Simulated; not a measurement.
# Sr2NiO2, PBEsol +U: a self-consistent calculation at fixed positions

Program: an electronic-structure code (development build), plane waves with its own PAW datasets. The cell is a known structure type with other elements put in, then strained and with its atoms displaced. It was generated, and needn't be a real material.

## Input

Lengths are in Å, energies in eV and positions fractional. Keys for the starting density, mixing and convergence are left out.

```yaml
crystal:
  lattice:
    - [0.049132, 3.678879, -0.004091]
    - [3.820063, 0.049132, 0.122949]
    - [1.734933, 1.870649, -6.214274]
  atoms:
    - { symbol: Sr, position: [0.638614, 0.720768, 0.690835] }
    - { symbol: Sr, position: [0.354414, 0.304034, 0.30852] }
    - { symbol: Ni, position: [0.014204, 0.037213, 0.980719] }
    - { symbol: O, position: [0.896573, 0.918514, 0.263792] }
    - { symbol: O, position: [0.144194, 0.099242, 0.738162] }
kpoints:
  mp_grid: { grid: [5, 5, 3], shift: [0.5, 0.5, 0.0] }
magnetization:
  spin_polarized: false
scf:
  occupations: { method: gaussian, width: 0.0858 }
  lower_state_search: "off"
hamiltonian:
  pseudopotentials: { kind: paw }
  xc: pbesol
  hubbard:
    projectors: all-electron-ortho-atomic
    sites: [{ species: Ni, l: d, u_eff: 4.62 }]
basis:
  ecutwfc: 420
```

## Result

- Free energy: -13911.9064 eV per cell, -2782.3813 eV per atom (its zero depends on the PAW datasets)
- Energy extrapolated to zero smearing: -13911.9064 eV per cell
- Valence electrons: 50
- k-points at the start of the run: 38
- Spin: not polarised

Electrons near each atom are the smooth valence density's integral over a sphere (radii in Å: Sr 1.40, Ni 1.38, O 0.95). The spheres may overlap, only waves up to 11 Å⁻¹ are summed, and the values aren't ionic charges.

| Atom | Electrons |
|---|---|
| Sr 1 | 8.18 |
| Sr 2 | 8.15 |
| Ni 3 | 19.43 |
| O 4 | 5.67 |
| O 5 | 5.92 |

Eigenvalues of the Hubbard occupation matrices (for one spin):

- Ni 3 3d: 0.62 0.95 0.95 0.97 0.97

Long-wave Fourier components of the smooth valence density, as its integral over the cell times exp(-iG·r), in electrons:

| h k l | d, Å | Re | Im |
|---|---|---|---|
| 0 0 1 | 6.264 | 10.1 | 2.00 |
| 0 1 0 | 3.715 | 20.1 | -3.69 |
| 0 1 1 | 3.585 | 10.2 | -1.29 |
| 1 0 1 | 3.532 | 15.4 | -0.54 |
| 1 0 0 | 3.526 | 14.6 | -2.32 |
| 0 0 2 | 3.132 | -2.82 | 3.46 |
| 0 1 -1 | 2.910 | 16.1 | -5.12 |
| 1 0 2 | 2.765 | 14.3 | 3.20 |
| 1 0 -1 | 2.755 | 14.3 | -1.78 |
| 0 1 2 | 2.730 | 12.2 | 0.10 |
| 1 1 1 | 2.683 | 28.1 | -4.50 |
| 1 -1 0 | 2.613 | 27.5 | 1.94 |
| 1 1 0 | 2.505 | 8.98 | -3.97 |
| 1 -1 1 | 2.452 | 7.66 | 2.61 |

This state isn't known to be the ground state.
